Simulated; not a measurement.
# BaP, a composed functional: a self-consistent calculation at fixed positions

Program: an electronic-structure code (development build), plane waves with its own PAW datasets. The cell is a known structure type with other elements put in, then strained and with its atoms displaced. It was generated, and needn't be a real material.

## Input

Lengths are in Å, energies in eV and positions fractional. Keys for the starting density, mixing and convergence are left out.

```yaml
crystal:
  lattice:
    - [0.002534, 3.070876, 3.096699]
    - [2.966103, 0.054779, 3.044454]
    - [2.93753, 2.990058, 0.083352]
  atoms:
    - { symbol: Ba, position: [0.034776, 0.940666, 0.017039] }
    - { symbol: P, position: [0.483397, 0.53126, 0.464731] }
kpoints:
  mp_grid: { grid: [5, 5, 5], shift: [0.5, 0.0, 0.0] }
magnetization:
  spin_polarized: false
scf:
  occupations: { method: fermi_dirac }
  lower_state_search: "off"
hamiltonian:
  pseudopotentials: { kind: paw }
  xc: { exchange: { pbe: 0.62, rpbe: 0.38 }, correlation: pbe }
basis:
  ecutwfc: 420
```

## Result

- Free energy: -6710.4471 eV per cell, -3355.2235 eV per atom (its zero depends on the PAW datasets)
- Energy extrapolated to zero smearing: -6710.3979 eV per cell
- Valence electrons: 15
- k-points at the start of the run: 63
- Spin: not polarised

Electrons near each atom are the smooth valence density's integral over a sphere (radii in Å: Ba 1.40, P 1.39). The spheres may overlap, only waves up to 11 Å⁻¹ are summed, and the values aren't ionic charges.

| Atom | Electrons |
|---|---|
| Ba 1 | 7.55 |
| P 2 | 4.50 |

Long-wave Fourier components of the smooth valence density, as its integral over the cell times exp(-iG·r), in electrons:

| h k l | d, Å | Re | Im |
|---|---|---|---|
| 1 1 1 | 3.509 | 1.99 | -0.12 |
| 1 0 0 | 3.505 | 1.89 | -1.24 |
| 0 1 0 | 3.427 | 1.70 | 2.05 |
| 0 0 1 | 3.383 | 1.95 | -0.97 |
| 1 1 0 | 3.026 | 5.31 | 0.36 |
| 1 0 1 | 3.001 | 5.04 | -0.43 |
| 0 1 1 | 2.950 | 5.00 | 0.89 |
| 2 1 1 | 2.180 | 1.93 | -0.11 |
| 1 2 1 | 2.124 | 1.59 | 0.48 |
| 1 -1 0 | 2.113 | 1.45 | -0.54 |
| 1 0 -1 | 2.101 | 1.61 | -0.18 |
| 1 1 2 | 2.094 | 1.59 | 0.08 |
| 0 1 -1 | 2.084 | 1.39 | 0.36 |
| 2 2 1 | 1.846 | 0.49 | 0.13 |

This state isn't known to be the ground state.
